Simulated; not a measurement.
# F11NaZr2Ag, PBE: a self-consistent calculation at fixed positions

Program: an electronic-structure code (development build), plane waves with its own PAW datasets. The cell matches entry 1509316 of the Crystallography Open Database, at 0.975 times its volume per atom.

## Input

Lengths are in Å, energies in eV and positions fractional. Keys for the starting density, mixing and convergence are left out.

```yaml
crystal:
  lattice:
    - [7.743841, 0.0, 0.0]
    - [-0.651637, 5.614756, 0.0]
    - [-2.127112, -1.86827, 5.043007]
  atoms:
    - { symbol: F, position: [0.3462, 0.7313, 0.6012] }
    - { symbol: F, position: [0.6538, 0.2687, 0.3988] }
    - { symbol: F, position: [0.0108, 0.3366, 0.3448] }
    - { symbol: F, position: [0.9892, 0.6634, 0.6552] }
    - { symbol: Na, position: [0.0, 0.0, 0.0] }
    - { symbol: F, position: [0.5, 0.5, 0.0] }
    - { symbol: F, position: [0.3136, 0.222, 0.519] }
    - { symbol: F, position: [0.6864, 0.778, 0.481] }
    - { symbol: Zr, position: [0.2311, 0.5042, 0.7359] }
    - { symbol: Zr, position: [0.7689, 0.4958, 0.2641] }
    - { symbol: F, position: [0.1106, 0.2627, 0.8416] }
    - { symbol: F, position: [0.8894, 0.7373, 0.1584] }
    - { symbol: F, position: [0.7144, 0.204, 0.9431] }
    - { symbol: F, position: [0.2856, 0.796, 0.0569] }
    - { symbol: Ag, position: [0.5, 0.0, 0.5] }
kpoints:
  mp_grid: { grid: [3, 4, 4], shift: [0.0, 0.0, 0.5] }
magnetization:
  spin_polarized: false
scf:
  occupations: { method: fermi_dirac }
  lower_state_search: "off"
hamiltonian:
  pseudopotentials: { kind: paw }
  xc: pbe
basis:
  ecutwfc: 420
```

## Result

- Free energy: -26352.0482 eV per cell, -1756.8032 eV per atom (its zero depends on the PAW datasets)
- Energy extrapolated to zero smearing: -26351.9758 eV per cell
- Valence electrons: 129
- k-points at the start of the run: 24
- Spin: not polarised

Electrons near each atom are the smooth valence density's integral over a sphere (radii in Å: F 0.96, Na 1.40, Zr 1.40, Ag 1.40). The spheres may overlap, only waves up to 11 Å⁻¹ are summed, and the values aren't ionic charges.

| Atom | Electrons |
|---|---|
| F 1 | 6.75 |
| F 2 | 6.75 |
| F 3 | 6.78 |
| F 4 | 6.78 |
| Na 5 | 8.37 |
| F 6 | 6.78 |
| F 7 | 6.74 |
| F 8 | 6.74 |
| Zr 9 | 10.64 |
| Zr 10 | 10.64 |
| F 11 | 6.76 |
| F 12 | 6.76 |
| F 13 | 6.75 |
| F 14 | 6.75 |
| Ag 15 | 18.01 |

Long-wave Fourier components of the smooth valence density, as the integral over the cell of the density times exp(-iG·r), in electrons:

| h k l | d, Å | Re | Im |
|---|---|---|---|
| 1 0 0 | 6.984 | -5.42 | 0.00 |
| 1 0 -1 | 5.269 | -3.42 | 0.00 |
| 0 1 0 | 5.265 | -3.54 | 0.00 |
| 0 0 1 | 5.043 | -14.5 | 0.00 |
| 1 -1 0 | 4.805 | -14.3 | 0.00 |
| 0 1 -1 | 4.507 | -6.71 | 0.00 |
| 1 1 -1 | 4.111 | 56.2 | 0.00 |
| 1 1 0 | 3.784 | -8.29 | 0.00 |
| 2 0 -1 | 3.683 | -9.75 | 0.00 |
| 1 -1 1 | 3.530 | 3.01 | 0.00 |
| 2 0 0 | 3.492 | 4.40 | 0.00 |
| 1 0 1 | 3.458 | 42.3 | 0.00 |
| 1 -1 -1 | 3.430 | 36.2 | 0.00 |
| 2 -1 0 | 3.305 | 36.9 | 0.00 |

This state isn't known to be the ground state.
